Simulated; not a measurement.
# Zr6Al2FeCr2S2, r2SCAN: a self-consistent calculation at fixed positions

Program: an electronic-structure code (development build), plane waves with its own PAW datasets. The cell is a stack of two films. It was generated, and needn't be a real material.

## Input

Lengths are in Å, energies in eV and positions fractional. Keys for the starting density, mixing and convergence are left out.

```yaml
crystal:
  lattice:
    - [7.014813, -0.012773, 0.084965]
    - [0.198859, -3.380133, 0.027865]
    - [0.138043, -0.084707, 11.596655]
  atoms:
    - { symbol: Zr, position: [0.922278, 0.151092, 0.577854] }
    - { symbol: Zr, position: [0.552671, 0.133886, 0.398352] }
    - { symbol: Zr, position: [0.033666, 0.158423, 0.085654] }
    - { symbol: Al, position: [0.159086, 0.135217, 0.369964] }
    - { symbol: Al, position: [0.698451, 0.206423, 0.1324] }
    - { symbol: Fe, position: [0.679222, 0.642527, 0.583973] }
    - { symbol: Zr, position: [0.273643, 0.666906, 0.587415] }
    - { symbol: Zr, position: [0.375988, 0.646037, 0.176386] }
    - { symbol: Zr, position: [0.859781, 0.695136, 0.303049] }
    - { symbol: Cr, position: [0.308979, 0.773412, 0.934064] }
    - { symbol: Cr, position: [0.789622, 0.706622, 0.928195] }
    - { symbol: S, position: [0.991406, 0.748097, 0.756763] }
    - { symbol: S, position: [0.52024, 0.196556, 0.841327] }
kpoints:
  mp_grid: { grid: [3, 5, 2], shift: [0.0, 0.0, 0.5] }
magnetization:
  spin_polarized: false
scf:
  occupations: { method: fermi_dirac }
  lower_state_search: "off"
hamiltonian:
  pseudopotentials: { kind: paw }
  xc: r2scan
basis:
  ecutwfc: 500
```

## Result

- Free energy: -39308.9302 eV per cell, -3023.7639 eV per atom (its zero depends on the PAW datasets)
- Energy extrapolated to zero smearing: -39308.6694 eV per cell
- Valence electrons: 134
- k-points at the start of the run: 15
- Spin: not polarised

Electrons near each atom are the smooth valence density's integral over a sphere (radii in Å: Zr 1.40, Al 1.40, Fe 1.40, Cr 1.40, S 1.32). The spheres may overlap, only waves up to 11 Å⁻¹ are summed, and the values aren't ionic charges.

| Atom | Electrons |
|---|---|
| Zr 1 | 10.36 |
| Zr 2 | 10.03 |
| Zr 3 | 10.09 |
| Al 4 | 2.15 |
| Al 5 | 2.35 |
| Fe 6 | 15.77 |
| Zr 7 | 9.92 |
| Zr 8 | 9.97 |
| Zr 9 | 10.10 |
| Cr 10 | 13.01 |
| Cr 11 | 12.92 |
| S 12 | 5.38 |
| S 13 | 5.25 |

Long-wave Fourier components of the smooth valence density, as its integral over the cell times exp(-iG·r), in electrons:

| h k l | d, Å | Re | Im |
|---|---|---|---|
| 0 0 1 | 11.593 | -3.26 | 3.43 |
| 1 0 0 | 7.001 | -0.16 | 11.8 |
| 1 0 1 | 6.055 | 1.42 | -13.0 |
| 1 0 -1 | 5.932 | 7.68 | -15.2 |
| 0 0 2 | 5.797 | 20.0 | -6.57 |
| 1 0 2 | 4.516 | -6.93 | -7.87 |
| 1 0 -2 | 4.415 | 3.16 | 11.7 |
| 0 0 3 | 3.864 | 2.60 | 35.1 |
| 2 0 0 | 3.500 | -11.0 | 14.8 |
| 1 0 3 | 3.417 | -1.65 | 2.37 |
| 0 1 0 | 3.380 | -4.53 | 29.1 |
| 2 0 1 | 3.373 | 1.34 | 2.97 |
| 1 0 -3 | 3.351 | 17.1 | 10.8 |
| 2 0 -1 | 3.330 | -7.09 | 24.6 |

This state isn't known to be the ground state.
